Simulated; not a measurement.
# Mn4Sn2In2Cl4, BLYP: a self-consistent calculation at fixed positions

Program: an electronic-structure code (development build), plane waves with its own PAW datasets. The cell is a stack of two films. It was generated, and needn't be a real material.

## Input

Lengths are in Å, energies in eV and positions fractional. Keys for the starting density, mixing and convergence are left out.

```yaml
crystal:
  lattice:
    - [5.650731, -0.015302, -0.014416]
    - [0.018148, -6.733804, -0.016284]
    - [-0.016064, 0.015301, 6.32433]
  atoms:
    - { symbol: Mn, position: [0.657204, 0.446775, 0.168561] }
    - { symbol: Mn, position: [0.141475, 0.794696, 0.17325] }
    - { symbol: Mn, position: [0.861795, 0.131896, 0.174179] }
    - { symbol: Mn, position: [0.386193, 0.124646, 0.169267] }
    - { symbol: Sn, position: [0.110811, 0.436741, 0.174936] }
    - { symbol: Sn, position: [0.659627, 0.786312, 0.201041] }
    - { symbol: In, position: [0.921471, 0.679703, 0.836074] }
    - { symbol: In, position: [0.478767, 0.202167, 0.539651] }
    - { symbol: Cl, position: [0.275993, 0.981707, 0.86632] }
    - { symbol: Cl, position: [0.806134, 0.872293, 0.508531] }
    - { symbol: Cl, position: [0.66803, 0.390042, 0.852251] }
    - { symbol: Cl, position: [0.12715, 0.431068, 0.526026] }
kpoints:
  mp_grid: { grid: [3, 3, 3], shift: [0.5, 0.0, 0.0] }
magnetization:
  spin_polarized: false
scf:
  occupations: { method: gaussian, width: 0.0232 }
  lower_state_search: "off"
hamiltonian:
  pseudopotentials: { kind: paw }
  xc: blyp
basis:
  ecutwfc: 420
```

## Result

- Free energy: -43262.3126 eV per cell, -3605.1927 eV per atom (its zero depends on the PAW datasets)
- Energy extrapolated to zero smearing: -43262.3083 eV per cell
- Valence electrons: 142
- k-points at the start of the run: 14
- Spin: not polarised

Electrons near each atom are the smooth valence density's integral over a sphere (radii in Å: Mn 1.40, Sn 1.40, In 1.40, Cl 1.28). The spheres may overlap, only waves up to 11 Å⁻¹ are summed, and the values aren't ionic charges.

| Atom | Electrons |
|---|---|
| Mn 1 | 15.19 |
| Mn 2 | 14.59 |
| Mn 3 | 14.49 |
| Mn 4 | 14.75 |
| Sn 5 | 12.80 |
| Sn 6 | 12.83 |
| In 7 | 11.64 |
| In 8 | 11.55 |
| Cl 9 | 6.33 |
| Cl 10 | 6.44 |
| Cl 11 | 6.53 |
| Cl 12 | 6.44 |

Long-wave Fourier components of the smooth valence density, as its integral over the cell times exp(-iG·r), in electrons:

| h k l | d, Å | Re | Im |
|---|---|---|---|
| 0 1 0 | 6.734 | -0.08 | -5.95 |
| 0 0 1 | 6.324 | 25.8 | -47.8 |
| 1 0 0 | 5.651 | 3.29 | 8.78 |
| 0 1 -1 | 4.621 | 3.02 | 11.5 |
| 0 1 1 | 4.599 | -8.49 | 2.67 |
| 1 1 0 | 4.340 | -12.9 | 12.2 |
| 1 -1 0 | 4.317 | -4.49 | -27.7 |
| 1 0 -1 | 4.224 | 6.64 | 1.01 |
| 1 0 1 | 4.203 | 8.99 | 3.84 |
| 1 1 -1 | 3.590 | 14.3 | -8.85 |
| 1 -1 -1 | 3.567 | -15.6 | -13.1 |
| 1 1 1 | 3.567 | 6.48 | -20.0 |
| 1 -1 1 | 3.564 | 6.01 | -10.0 |
| 0 2 0 | 3.367 | -8.26 | 1.66 |

This state isn't known to be the ground state.
